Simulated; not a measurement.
# MgAlF5, PBE: a self-consistent calculation at fixed positions

Program: an electronic-structure code (development build), plane waves with its own PAW datasets. The cell is strained, with displaced atoms. It was generated, and needn't be a real material.

## Input

Lengths are in Å, energies in eV and positions fractional. Keys for the starting density, mixing and convergence are left out.

```yaml
crystal:
  lattice:
    - [0.005425, 0.101186, 3.729717]
    - [3.663427, -2.771965, 1.782989]
    - [3.689763, 2.809665, -1.771859]
  atoms:
    - { symbol: Mg, position: [0.937053, 0.022743, 0.94053] }
    - { symbol: Al, position: [0.016153, 0.461876, 0.48001] }
    - { symbol: F, position: [0.978477, 0.762761, 0.731957] }
    - { symbol: F, position: [0.044115, 0.194434, 0.301392] }
    - { symbol: F, position: [0.526741, 0.451317, 0.505634] }
    - { symbol: F, position: [0.748318, 0.778776, 0.227619] }
    - { symbol: F, position: [0.302404, 0.213664, 0.765898] }
kpoints:
  mp_grid: { grid: [6, 4, 4], shift: [0.5, 0.0, 0.0] }
magnetization:
  spin_polarized: false
scf:
  occupations: { method: gaussian, width: 0.0124 }
  lower_state_search: "off"
hamiltonian:
  pseudopotentials: { kind: paw }
  xc: pbe
basis:
  ecutwfc: 420
```

## Result

- Free energy: -6511.4747 eV per cell, -930.2107 eV per atom (its zero depends on the PAW datasets)
- Energy extrapolated to zero smearing: -6511.4747 eV per cell
- Valence electrons: 48
- k-points at the start of the run: 48
- Spin: not polarised

Electrons near each atom are the smooth valence density's integral over a sphere (radii in Å: Mg 1.40, Al 1.40, F 0.96). The spheres may overlap, only waves up to 11 Å⁻¹ are summed, and the values aren't ionic charges.

| Atom | Electrons |
|---|---|
| Mg 1 | 9.79 |
| Al 2 | 6.62 |
| F 3 | 6.80 |
| F 4 | 6.84 |
| F 5 | 6.82 |
| F 6 | 6.83 |
| F 7 | 6.92 |

Long-wave Fourier components of the smooth valence density, as its integral over the cell times exp(-iG·r), in electrons:

| h k l | d, Å | Re | Im |
|---|---|---|---|
| 0 0 1 | 4.516 | -1.27 | 3.36 |
| 0 1 0 | 4.470 | 6.08 | -2.84 |
| 0 1 1 | 3.676 | 13.7 | 3.85 |
| 1 1 0 | 3.326 | 0.81 | 4.17 |
| 1 0 -1 | 3.320 | 0.93 | 1.60 |
| 1 0 0 | 3.200 | 10.8 | 3.22 |
| 1 1 -1 | 3.035 | 11.0 | 0.28 |
| 0 1 -1 | 2.838 | 10.7 | 0.70 |
| 1 1 1 | 2.424 | -9.73 | 3.86 |
| 1 -1 -1 | 2.404 | -9.57 | 4.38 |
| 1 0 -2 | 2.345 | -8.35 | -2.93 |
| 1 2 0 | 2.336 | -8.98 | -2.74 |
| 0 1 2 | 2.259 | 2.88 | 2.34 |
| 0 0 2 | 2.258 | -7.83 | 5.31 |

This state isn't known to be the ground state.
